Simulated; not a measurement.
# Se4O2Tb2Zr2Ge2, PBE: a self-consistent calculation at fixed positions

Program: an electronic-structure code (development build), plane waves with its own PAW datasets. The cell is a stack of two films. It was generated, and needn't be a real material.

## Input

Lengths are in Å, energies in eV and positions fractional. Keys for the starting density, mixing and convergence are left out.

```yaml
crystal:
  lattice:
    - [3.832442, -0.009362, 0.003371]
    - [0.009362, -3.824098, 0.010156]
    - [0.014146, -0.042618, 16.031509]
  atoms:
    - { symbol: Se, position: [0.250497, 0.370297, 0.063472] }
    - { symbol: Se, position: [0.768904, 0.89854, 0.396087] }
    - { symbol: O, position: [0.244637, 0.93749, 0.220893] }
    - { symbol: O, position: [0.758802, 0.390379, 0.230165] }
    - { symbol: Tb, position: [0.238939, 0.394544, 0.327998] }
    - { symbol: Tb, position: [0.69722, 0.888851, 0.121687] }
    - { symbol: Zr, position: [0.537972, 0.268662, 0.540638] }
    - { symbol: Zr, position: [0.019603, 0.742579, 0.783676] }
    - { symbol: Se, position: [0.541249, 0.262383, 0.724166] }
    - { symbol: Se, position: [0.064367, 0.769363, 0.617858] }
    - { symbol: Ge, position: [0.008925, 0.253366, 0.917663] }
    - { symbol: Ge, position: [0.511826, 0.778739, 0.927976] }
kpoints:
  mp_grid: { grid: [5, 5, 2], shift: [0.5, 0.5, 0.0] }
magnetization:
  spin_polarized: false
scf:
  occupations: { method: fermi_dirac }
  lower_state_search: "off"
hamiltonian:
  pseudopotentials: { kind: paw }
  xc: pbe
basis:
  ecutwfc: 420
```

## Result

- Free energy: -59856.0718 eV per cell, -4988.0060 eV per atom (its zero depends on the PAW datasets)
- Energy extrapolated to zero smearing: -59855.2704 eV per cell
- Valence electrons: 166
- k-points at the start of the run: 26
- Spin: not polarised

Electrons near each atom are the smooth valence density's integral over a sphere (radii in Å: Se 1.40, O 0.95, Tb 1.40, Zr 1.40, Ge 1.40). The spheres may overlap, only waves up to 11 Å⁻¹ are summed, and the values aren't ionic charges.

| Atom | Electrons |
|---|---|
| Se 1 | 15.15 |
| Se 2 | 15.09 |
| O 3 | 5.48 |
| O 4 | 5.48 |
| Tb 5 | 16.82 |
| Tb 6 | 16.89 |
| Zr 7 | 9.73 |
| Zr 8 | 9.99 |
| Se 9 | 15.13 |
| Se 10 | 15.10 |
| Ge 11 | 13.00 |
| Ge 12 | 12.94 |

Long-wave Fourier components of the smooth valence density, as its integral over the cell times exp(-iG·r), in electrons:

| h k l | d, Å | Re | Im |
|---|---|---|---|
| 0 0 1 | 16.031 | 9.88 | -3.43 |
| 0 0 2 | 8.016 | -4.21 | -1.67 |
| 0 0 3 | 5.344 | 16.3 | -4.40 |
| 0 0 4 | 4.008 | -23.3 | -0.88 |
| 1 0 0 | 3.832 | -1.98 | -1.36 |
| 0 1 0 | 3.824 | 3.08 | -2.59 |
| 1 0 1 | 3.729 | -2.99 | -1.73 |
| 1 0 -1 | 3.726 | -3.43 | -7.16 |
| 0 1 1 | 3.724 | -3.92 | -3.35 |
| 0 1 -1 | 3.715 | 0.81 | -1.30 |
| 1 0 2 | 3.460 | -2.23 | 7.13 |
| 0 1 2 | 3.458 | 8.46 | -0.45 |
| 1 0 -2 | 3.455 | -1.63 | -4.38 |
| 0 1 -2 | 3.444 | -0.40 | 6.52 |

This state isn't known to be the ground state.
